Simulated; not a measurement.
# V2Zr2Si2, PBE: a self-consistent calculation at fixed positions

Program: an electronic-structure code (development build), plane waves with its own PAW datasets. The cell is strained, with displaced atoms. It was generated, and needn't be a real material.

## Input

Lengths are in Å, energies in eV and positions fractional. Keys for the starting density, mixing and convergence are left out.

```yaml
crystal:
  lattice:
    - [3.724158, -0.05008, -0.001549]
    - [-0.05008, 3.621454, 0.0516]
    - [-0.003023, 0.100714, 7.108448]
  atoms:
    - { symbol: V, position: [0.016809, 0.028583, 0.993014] }
    - { symbol: V, position: [0.537645, 0.516688, 0.973391] }
    - { symbol: Zr, position: [0.518681, 0.000645, 0.627322] }
    - { symbol: Zr, position: [0.968646, 0.538192, 0.358873] }
    - { symbol: Si, position: [0.507895, 0.018665, 0.258893] }
    - { symbol: Si, position: [0.030544, 0.481848, 0.736446] }
kpoints:
  mp_grid: { grid: [5, 5, 3], shift: [0.5, 0.5, 0.0] }
magnetization:
  spin_polarized: false
scf:
  occupations: { method: fermi_dirac }
  lower_state_search: "off"
hamiltonian:
  pseudopotentials: { kind: paw }
  xc: pbe
basis:
  ecutwfc: 420
```

## Result

- Free energy: -15467.9530 eV per cell, -2577.9922 eV per atom (its zero depends on the PAW datasets)
- Energy extrapolated to zero smearing: -15467.8958 eV per cell
- Valence electrons: 58
- k-points at the start of the run: 38
- Spin: not polarised

Electrons near each atom are the smooth valence density's integral over a sphere (radii in Å: V 1.40, Zr 1.40, Si 1.40). The spheres may overlap, only waves up to 11 Å⁻¹ are summed, and the values aren't ionic charges.

| Atom | Electrons |
|---|---|
| V 1 | 12.41 |
| V 2 | 12.41 |
| Zr 3 | 10.23 |
| Zr 4 | 10.22 |
| Si 5 | 3.77 |
| Si 6 | 3.88 |

Long-wave Fourier components of the smooth valence density, as its integral over the cell times exp(-iG·r), in electrons:

| h k l | d, Å | Re | Im |
|---|---|---|---|
| 0 0 1 | 7.106 | 9.28 | 1.90 |
| 1 0 0 | 3.723 | 0.10 | 3.34 |
| 0 1 0 | 3.619 | 0.11 | 0.58 |
| 0 0 2 | 3.553 | 13.3 | 3.70 |
| 1 0 -1 | 3.298 | 0.26 | 7.77 |
| 1 0 1 | 3.298 | 1.26 | -8.17 |
| 0 1 1 | 3.263 | 0.67 | 4.12 |
| 0 1 -1 | 3.189 | -1.61 | -7.28 |
| 1 -1 0 | 2.631 | 4.00 | -1.78 |
| 0 1 2 | 2.572 | -0.17 | -11.6 |
| 1 0 -2 | 2.571 | 0.66 | -6.75 |
| 1 0 2 | 2.570 | -1.16 | 8.22 |
| 1 1 0 | 2.561 | 3.11 | -3.58 |
| 0 1 -2 | 2.500 | 2.26 | 9.85 |

This state isn't known to be the ground state.
